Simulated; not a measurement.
# FeF6Rb2K, LDA: a self-consistent calculation at fixed positions

Program: an electronic-structure code (development build), plane waves with its own PAW datasets. The cell is strained, with displaced atoms. It was generated, and needn't be a real material.

## Input

Lengths are in Å, energies in eV and positions fractional. Keys for the starting density, mixing and convergence are left out.

```yaml
crystal:
  lattice:
    - [-0.03684, 4.368444, 4.411632]
    - [4.415172, -0.028216, 4.403007]
    - [4.437359, 4.382006, -0.050403]
  atoms:
    - { symbol: Fe, position: [0.008601, 0.997468, 0.994677] }
    - { symbol: F, position: [0.783898, 0.197508, 0.221914] }
    - { symbol: F, position: [0.213324, 0.797091, 0.209145] }
    - { symbol: F, position: [0.205945, 0.785312, 0.792082] }
    - { symbol: F, position: [0.776523, 0.21729, 0.795474] }
    - { symbol: F, position: [0.205573, 0.218864, 0.783645] }
    - { symbol: F, position: [0.785433, 0.774266, 0.215461] }
    - { symbol: Rb, position: [0.252263, 0.252916, 0.251614] }
    - { symbol: Rb, position: [0.747837, 0.75286, 0.749632] }
    - { symbol: K, position: [0.493897, 0.50876, 0.496428] }
kpoints:
  mp_grid: { grid: [4, 4, 4], shift: [0.0, 0.5, 0.5] }
magnetization:
  spin_polarized: true
  magnetic_field: 7.59
scf:
  occupations: { method: fermi_dirac }
hamiltonian:
  pseudopotentials: { kind: paw }
  xc: lda
basis:
  ecutwfc: 420
```

## Result

- Free energy: -17029.1470 eV per cell, -1702.9147 eV per atom (its zero depends on the PAW datasets)
- Energy extrapolated to zero smearing: -17029.1433 eV per cell
- Valence electrons: 85
- k-points at the start of the run: 32
- Spin: collinear
- Total spin moment of the cell: about 5.0 μB

Electrons near each atom are the smooth valence density's integral over a sphere (radii in Å: Fe 1.40, F 0.96, Rb 1.40, K 1.40). The spheres may overlap, only waves up to 11 Å⁻¹ are summed, and the values aren't ionic charges. The spin moments are the program's own, from other spheres that don't overlap.

| Atom | Electrons | Spin moment, μB |
|---|---|---|
| Fe 1 | 16.71 | 3.77 |
| F 2 | 6.69 | 0.11 |
| F 3 | 6.71 | 0.12 |
| F 4 | 6.71 | 0.12 |
| F 5 | 6.69 | 0.11 |
| F 6 | 6.70 | 0.13 |
| F 7 | 6.68 | 0.10 |
| Rb 8 | 7.42 | 0.00 |
| Rb 9 | 7.42 | 0.00 |
| K 10 | 7.92 | 0.01 |

Long-wave Fourier components of the smooth valence density, as its integral over the cell times exp(-iG·r), in electrons:

| h k l | d, Å | Re | Im |
|---|---|---|---|
| 0 0 1 | 5.139 | 15.7 | 0.09 |
| 1 0 0 | 5.118 | 15.4 | -0.66 |
| 0 1 0 | 5.105 | 15.7 | 0.69 |
| 1 1 1 | 5.062 | 15.7 | 0.12 |
| 0 1 1 | 4.444 | 21.9 | 0.13 |
| 1 1 0 | 4.432 | 21.5 | -0.03 |
| 1 0 1 | 4.389 | 21.8 | 0.23 |
| 1 0 -1 | 3.159 | 16.6 | -1.38 |
| 0 1 -1 | 3.134 | 16.4 | 0.48 |
| 1 -1 0 | 3.128 | 16.7 | -0.64 |
| 1 1 2 | 3.118 | 16.6 | 1.31 |
| 1 2 1 | 3.118 | 16.4 | -3.02 |
| 2 1 1 | 3.104 | 16.1 | -0.65 |
| 1 1 -1 | 2.687 | 4.88 | -0.62 |

This state isn't known to be the ground state.
